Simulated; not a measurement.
# FeO2H2, PBE0: a self-consistent calculation at fixed positions

Program: an electronic-structure code (development build), plane waves with its own PAW datasets. The cell is a known structure type with other elements put in, at an estimated volume. It was generated, and needn't be a real material.

## Input

Lengths are in Å, energies in eV and positions fractional. Keys for the starting density, mixing and convergence are left out.

```yaml
crystal:
  lattice:
    - [3.085776, 0.0, 0.0]
    - [-1.542888, 2.672361, 0.0]
    - [0.0, 0.0, 4.650741]
  atoms:
    - { symbol: Fe, position: [0.0, 0.0, 0.0], spin: 4.0 }
    - { symbol: O, position: [0.3333, 0.6667, 0.7806], spin: 0.0 }
    - { symbol: O, position: [0.6667, 0.3333, 0.2194], spin: 0.0 }
    - { symbol: H, position: [0.3569, 0.6431, 0.5805], spin: 0.0 }
    - { symbol: H, position: [0.6431, 0.3569, 0.4195], spin: 0.0 }
kpoints:
  mp_grid: { grid: [4, 4, 2], shift: [0, 0, 0] }
magnetization:
  spin_polarized: true
scf:
  occupations: { method: fermi_dirac, width: 0.0124 }
hamiltonian:
  pseudopotentials: { kind: paw }
  xc: pbe0
basis:
  ecutwfc: 420
```

## Result

The hybrid ran on the mesh above. Its free energy and density were then corrected to a 7×7×4 mesh, by adding the change that a PBE run showed between the two meshes.

- Free energy: -5646.5401 eV per cell, -1129.3080 eV per atom (its zero depends on the PAW datasets)
- Valence electrons: 30
- k-points at the start of the run: 14
- Spin: collinear
- Total spin moment of the cell: about 4.0 μB

Electrons near each atom are the smooth valence density's integral over a sphere (radii in Å: Fe 1.40, O 0.95, H 0.66). The spheres may overlap, only waves up to 11 Å⁻¹ are summed, and the values aren't ionic charges. The spin moments are the program's own, from other spheres that don't overlap.

| Atom | Electrons | Spin moment, μB |
|---|---|---|
| Fe 1 | 15.81 | 3.45 |
| O 2 | 5.99 | 0.05 |
| O 3 | 5.99 | 0.05 |
| H 4 | 1.14 | 0.00 |
| H 5 | 1.14 | 0.00 |

Long-wave Fourier components of the smooth valence density, as its integral over the cell times exp(-iG·r), in electrons:

| h k l | d, Å | Re | Im |
|---|---|---|---|
| 0 0 1 | 4.651 | 14.3 | 0.00 |
| 0 1 0 | 2.672 | 5.97 | 0.00 |
| 1 0 0 | 2.672 | 5.97 | 0.00 |
| 1 -1 0 | 2.672 | 6.29 | 0.00 |
| 0 0 2 | 2.325 | 2.93 | 0.00 |
| 0 1 1 | 2.317 | 2.80 | 0.00 |
| 0 1 -1 | 2.317 | 15.9 | 0.00 |
| 1 0 1 | 2.317 | 15.9 | 0.00 |
| 1 0 -1 | 2.317 | 2.80 | 0.00 |
| 1 -1 1 | 2.317 | 2.48 | 0.00 |
| 1 -1 -1 | 2.317 | 15.8 | 0.00 |
| 0 1 2 | 1.754 | 8.28 | 0.00 |
| 0 1 -2 | 1.754 | 10.7 | 0.00 |
| 1 0 2 | 1.754 | 10.7 | 0.00 |

This state isn't known to be the ground state. A hybrid can settle in a wrong state on a partly filled d or f shell, so these values are doubtful.
